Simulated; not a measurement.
# Be4C2, PBE: a self-consistent calculation at fixed positions

Program: an electronic-structure code (development build), plane waves with its own PAW datasets. The cell is strained, with displaced atoms. It was generated, and needn't be a real material.

## Input

Lengths are in Å, energies in eV and positions fractional. Keys for the starting density, mixing and convergence are left out.

```yaml
crystal:
  lattice:
    - [-4.367033, 2.272716, 2.178891]
    - [2.18822, 0.027399, 2.160899]
    - [2.169526, 2.198641, 0.046093]
  atoms:
    - { symbol: Be, position: [0.097292, 0.324137, 0.384059] }
    - { symbol: Be, position: [0.650188, 0.872325, 0.933632] }
    - { symbol: Be, position: [0.349121, 0.171929, 0.070971] }
    - { symbol: Be, position: [0.840126, 0.578932, 0.64122] }
    - { symbol: C, position: [0.980083, 0.020281, 0.014834] }
    - { symbol: C, position: [0.476739, 0.512886, 0.517765] }
kpoints:
  mp_grid: { grid: [4, 7, 7], shift: [0.0, 0.0, 0.0] }
magnetization:
  spin_polarized: false
scf:
  occupations: { method: fermi_dirac, width: 0.0149 }
  lower_state_search: "off"
hamiltonian:
  pseudopotentials: { kind: paw }
  xc: pbe
basis:
  ecutwfc: 420
```

## Result

- Free energy: -873.2864 eV per cell, -145.5477 eV per atom (its zero depends on the PAW datasets)
- Energy extrapolated to zero smearing: -873.2864 eV per cell
- Valence electrons: 16
- k-points at the start of the run: 99
- Spin: not polarised

Electrons near each atom are the smooth valence density's integral over a sphere (radii in Å: Be 1.31, C 1.06). The spheres may overlap, only waves up to 11 Å⁻¹ are summed, and the values aren't ionic charges.

| Atom | Electrons |
|---|---|
| Be 1 | 3.09 |
| Be 2 | 3.19 |
| Be 3 | 3.07 |
| Be 4 | 3.23 |
| C 5 | 4.24 |
| C 6 | 4.08 |

Long-wave Fourier components of the smooth valence density, as its integral over the cell times exp(-iG·r), in electrons:

| h k l | d, Å | Re | Im |
|---|---|---|---|
| 1 0 0 | 5.104 | 0.20 | 0.29 |
| 1 -1 -1 | 2.636 | -0.05 | 0.19 |
| 0 0 1 | 2.619 | 0.21 | 0.12 |
| 0 1 0 | 2.588 | -0.04 | -0.38 |
| 2 0 0 | 2.552 | 3.68 | 1.12 |
| 0 1 1 | 2.545 | 4.18 | -0.93 |
| 1 -1 0 | 2.503 | 4.15 | 1.01 |
| 1 0 -1 | 2.474 | 3.68 | 0.96 |
| 1 0 1 | 2.209 | 2.45 | 0.06 |
| 2 -1 -1 | 2.181 | 1.96 | 1.39 |
| 1 1 0 | 2.153 | 2.36 | -0.06 |
| 1 1 1 | 2.034 | -0.05 | 0.06 |
| 2 -1 0 | 2.013 | -0.03 | 0.03 |
| 2 0 -1 | 1.970 | 0.14 | 0.04 |

This state isn't known to be the ground state.
